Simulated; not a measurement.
# Si3La2Co2, PBE: a self-consistent calculation at fixed positions

Program: an electronic-structure code (development build), plane waves with its own PAW datasets. The cell is a crystal's, with a point defect. It was generated, and needn't be a real material.

## Input

Lengths are in Å, energies in eV and positions fractional. Keys for the starting density, mixing and convergence are left out.

```yaml
crystal:
  lattice:
    - [4.259299, 0.038896, -0.008568]
    - [2.05129, -8.32218, -0.146836]
    - [0.008421, -0.069551, -4.229053]
  atoms:
    - { symbol: Si, position: [0.257632, 0.457465, 0.228303] }
    - { symbol: Si, position: [0.75153, 0.529958, 0.766859] }
    - { symbol: La, position: [0.017227, 0.81389, 0.776705] }
    - { symbol: La, position: [0.925162, 0.221905, 0.299142] }
    - { symbol: Si, position: [0.480517, 0.075938, 0.73664] }
    - { symbol: Co, position: [0.706897, 0.642403, 0.230353] }
    - { symbol: Co, position: [0.318502, 0.360003, 0.731506] }
kpoints:
  mp_grid: { grid: [4, 2, 4], shift: [0.0, 0.0, 0.5] }
magnetization:
  spin_polarized: false
scf:
  occupations: { method: fermi_dirac }
  lower_state_search: "off"
hamiltonian:
  pseudopotentials: { kind: paw }
  xc: pbe
basis:
  ecutwfc: 420
```

## Result

- Free energy: -24661.8584 eV per cell, -3523.1226 eV per atom (its zero depends on the PAW datasets)
- Energy extrapolated to zero smearing: -24661.7610 eV per cell
- Valence electrons: 68
- k-points at the start of the run: 16
- Spin: not polarised

Electrons near each atom are the smooth valence density's integral over a sphere (radii in Å: Si 1.40, La 1.40, Co 1.39). The spheres may overlap, only waves up to 11 Å⁻¹ are summed, and the values aren't ionic charges.

| Atom | Electrons |
|---|---|
| Si 1 | 3.53 |
| Si 2 | 3.48 |
| La 3 | 8.25 |
| La 4 | 8.29 |
| Si 5 | 3.28 |
| Co 6 | 16.75 |
| Co 7 | 17.02 |

Long-wave Fourier components of the smooth valence density, as its integral over the cell times exp(-iG·r), in electrons:

| h k l | d, Å | Re | Im |
|---|---|---|---|
| 0 1 0 | 8.337 | -18.8 | -2.34 |
| 0 0 1 | 4.227 | -0.44 | 2.50 |
| 0 2 0 | 4.168 | -11.1 | 0.94 |
| 1 0 0 | 4.145 | -0.43 | 2.75 |
| 1 1 0 | 4.108 | -11.0 | 2.46 |
| 0 1 1 | 3.822 | 10.6 | 8.05 |
| 0 1 -1 | 3.720 | -11.8 | 2.51 |
| 1 -1 0 | 3.411 | 24.7 | -2.67 |
| 1 2 0 | 3.350 | 20.3 | -1.16 |
| 0 2 1 | 3.019 | -26.1 | -0.03 |
| 1 0 -1 | 2.966 | -23.6 | 4.48 |
| 1 1 1 | 2.965 | -26.6 | -0.42 |
| 1 0 1 | 2.954 | 23.3 | -0.02 |
| 1 1 -1 | 2.928 | 25.1 | -1.81 |

This state isn't known to be the ground state.
